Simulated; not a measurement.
# Ho2F2O8, a composed functional: a self-consistent calculation at fixed positions

Program: an electronic-structure code (development build), plane waves with its own PAW datasets. The cell is a known structure type with other elements put in, at an estimated volume. It was generated, and needn't be a real material.

## Input

Lengths are in Å, energies in eV and positions fractional. Keys for the starting density, mixing and convergence are left out.

```yaml
crystal:
  lattice:
    - [-3.324037, 3.324037, 2.908514]
    - [3.324037, -3.324037, 2.908514]
    - [3.324037, 3.324037, -2.908514]
  atoms:
    - { symbol: Ho, position: [0.875, 0.125, 0.75] }
    - { symbol: Ho, position: [0.125, 0.875, 0.25] }
    - { symbol: F, position: [0.625, 0.375, 0.25] }
    - { symbol: F, position: [0.375, 0.625, 0.75] }
    - { symbol: O, position: [0.2922, 0.2165, 0.0757] }
    - { symbol: O, position: [0.2165, 0.6408, 0.9243] }
    - { symbol: O, position: [0.6408, 0.2165, 0.4243] }
    - { symbol: O, position: [0.2165, 0.2922, 0.5757] }
    - { symbol: O, position: [0.7078, 0.7835, 0.9243] }
    - { symbol: O, position: [0.7835, 0.7078, 0.4243] }
    - { symbol: O, position: [0.3592, 0.7835, 0.5757] }
    - { symbol: O, position: [0.7835, 0.3592, 0.0757] }
kpoints:
  mp_grid: { grid: [4, 4, 4], shift: [0.5, 0.5, 0.5] }
magnetization:
  spin_polarized: false
scf:
  occupations: { method: fermi_dirac }
  lower_state_search: standard
hamiltonian:
  pseudopotentials: { kind: paw }
  xc: { exchange: r2scan, correlation: pbe }
basis:
  ecutwfc: 500
```

## Result

- Free energy: -28786.8367 eV per cell, -2398.9031 eV per atom (its zero depends on the PAW datasets)
- Energy extrapolated to zero smearing: -28786.4923 eV per cell
- Valence electrons: 104
- k-points at the start of the run: 32 (the crystal's symmetry wasn't imposed)
- Spin: not polarised

Electrons near each atom are the smooth valence density's integral over a sphere (radii in Å: Ho 1.40, F 0.96, O 0.95). The spheres may overlap, only waves up to 11 Å⁻¹ are summed, and the values aren't ionic charges.

| Atom | Electrons |
|---|---|
| Ho 1 | 19.07 |
| Ho 2 | 19.07 |
| F 3 | 6.97 |
| F 4 | 6.97 |
| O 5 | 5.68 |
| O 6 | 5.68 |
| O 7 | 5.68 |
| O 8 | 5.68 |
| O 9 | 5.68 |
| O 10 | 5.68 |
| O 11 | 5.68 |
| O 12 | 5.68 |

Long-wave Fourier components of the smooth valence density, as its integral over the cell times exp(-iG·r), in electrons:

| h k l | d, Å | Re | Im |
|---|---|---|---|
| 0 1 0 | 4.378 | 10.0 | 0.00 |
| 0 1 -1 | 4.378 | -10.0 | 0.00 |
| 1 0 0 | 4.378 | 10.0 | 0.00 |
| 1 0 -1 | 4.378 | 10.0 | 0.00 |
| 1 -1 1 | 3.324 | -46.6 | 0.00 |
| 1 -1 -1 | 3.324 | 46.6 | 0.00 |
| 0 1 1 | 2.647 | 1.93 | 0.02 |
| 0 1 -2 | 2.647 | -1.93 | -0.02 |
| 1 0 1 | 2.647 | -1.93 | -0.02 |
| 1 0 -2 | 2.647 | -1.93 | -0.02 |
| 1 -2 0 | 2.647 | -1.93 | 0.02 |
| 1 -2 1 | 2.647 | -1.93 | 0.02 |
| 2 -1 0 | 2.647 | -1.93 | -0.02 |
| 2 -1 -1 | 2.647 | 1.93 | 0.02 |

This state isn't known to be the ground state.
